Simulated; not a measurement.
# C3NOSeSH7, r2SCAN: a self-consistent calculation at fixed positions

Program: an electronic-structure code (development build), plane waves with its own PAW datasets. The system is an isolated atom, molecule or cluster in a periodic box.

## Input

Lengths are in Å, energies in eV and positions fractional. Keys for the starting density, mixing and convergence are left out.

```yaml
crystal:
  lattice:
    - [12.554749, 0.0, 0.0]
    - [0.0, 14.526584, 0.0]
    - [0.0, 0.0, 11.864145]
  atoms:
    - { symbol: C, position: [0.481816312, 0.613518275, 0.563420237] }
    - { symbol: "N", position: [0.56708329, 0.685135354, 0.526452859] }
    - { symbol: O, position: [0.666085138, 0.626721592, 0.503896964] }
    - { symbol: Se, position: [0.640203496, 0.523694773, 0.421934467] }
    - { symbol: C, position: [0.484455212, 0.535895789, 0.483235302] }
    - { symbol: S, position: [0.456896398, 0.433678269, 0.554647308] }
    - { symbol: C, position: [0.421616826, 0.355306401, 0.433048248] }
    - { symbol: H, position: [0.40757341, 0.643856325, 0.553348846] }
    - { symbol: H, position: [0.50104964, 0.590027031, 0.646648158] }
    - { symbol: H, position: [0.546493799, 0.711410656, 0.456170654] }
    - { symbol: H, position: [0.424813611, 0.549056996, 0.40801398] }
    - { symbol: H, position: [0.459648995, 0.288589344, 0.437570501] }
    - { symbol: H, position: [0.454126337, 0.388350668, 0.353351842] }
    - { symbol: H, position: [0.333914862, 0.357065767, 0.408605778] }
kpoints:
  mp_grid: { grid: [1, 1, 1], shift: [0.0, 0.0, 0.0] }
magnetization:
  spin_polarized: false
scf:
  occupations: { method: fermi_dirac }
  lower_state_search: "off"
hamiltonian:
  pseudopotentials: { kind: paw }
  xc: r2scan
basis:
  ecutwfc: 500
```

## Result

- Free energy: -8199.8639 eV per cell, -585.7046 eV per atom (its zero depends on the PAW datasets)
- Energy extrapolated to zero smearing: -8199.8639 eV per cell
- Valence electrons: 52
- k-points at the start of the run: 1
- Spin: not polarised

Electrons near each atom are the smooth valence density's integral over a sphere (radii in Å: C 1.06, N 1.02, O 0.95, Se 1.40, S 1.32, H 0.66). The spheres may overlap, only waves up to 11 Å⁻¹ are summed, and the values aren't ionic charges.

| Atom | Electrons |
|---|---|
| C 1 | 4.74 |
| N 2 | 5.26 |
| O 3 | 5.69 |
| Se 4 | 15.29 |
| C 5 | 4.35 |
| S 6 | 5.70 |
| C 7 | 4.34 |
| H 8 | 0.95 |
| H 9 | 0.90 |
| H 10 | 1.11 |
| H 11 | 0.78 |
| H 12 | 0.88 |
| H 13 | 0.83 |
| H 14 | 0.82 |

Long-wave Fourier components of the smooth valence density, as its integral over the cell times exp(-iG·r), in electrons:

| h k l | d, Å | Re | Im |
|---|---|---|---|
| 0 1 0 | 14.527 | -40.3 | 9.29 |
| 1 0 0 | 12.555 | -39.8 | 13.1 |
| 0 0 1 | 11.864 | -46.1 | -6.10 |
| 1 1 0 | 9.499 | 20.6 | -17.9 |
| 1 -1 0 | 9.499 | 40.0 | -5.05 |
| 0 1 1 | 9.189 | 32.9 | -3.19 |
| 0 1 -1 | 9.189 | 38.0 | -14.9 |
| 1 0 1 | 8.623 | 39.5 | -8.81 |
| 1 0 -1 | 8.623 | 31.0 | -15.2 |
| 1 1 1 | 7.415 | -20.0 | 15.0 |
| 1 1 -1 | 7.415 | -15.5 | 18.1 |
| 1 -1 1 | 7.415 | -42.7 | -0.65 |
| 1 -1 -1 | 7.415 | -28.4 | 8.64 |
| 0 2 0 | 7.263 | 16.5 | -11.5 |

This state isn't known to be the ground state.
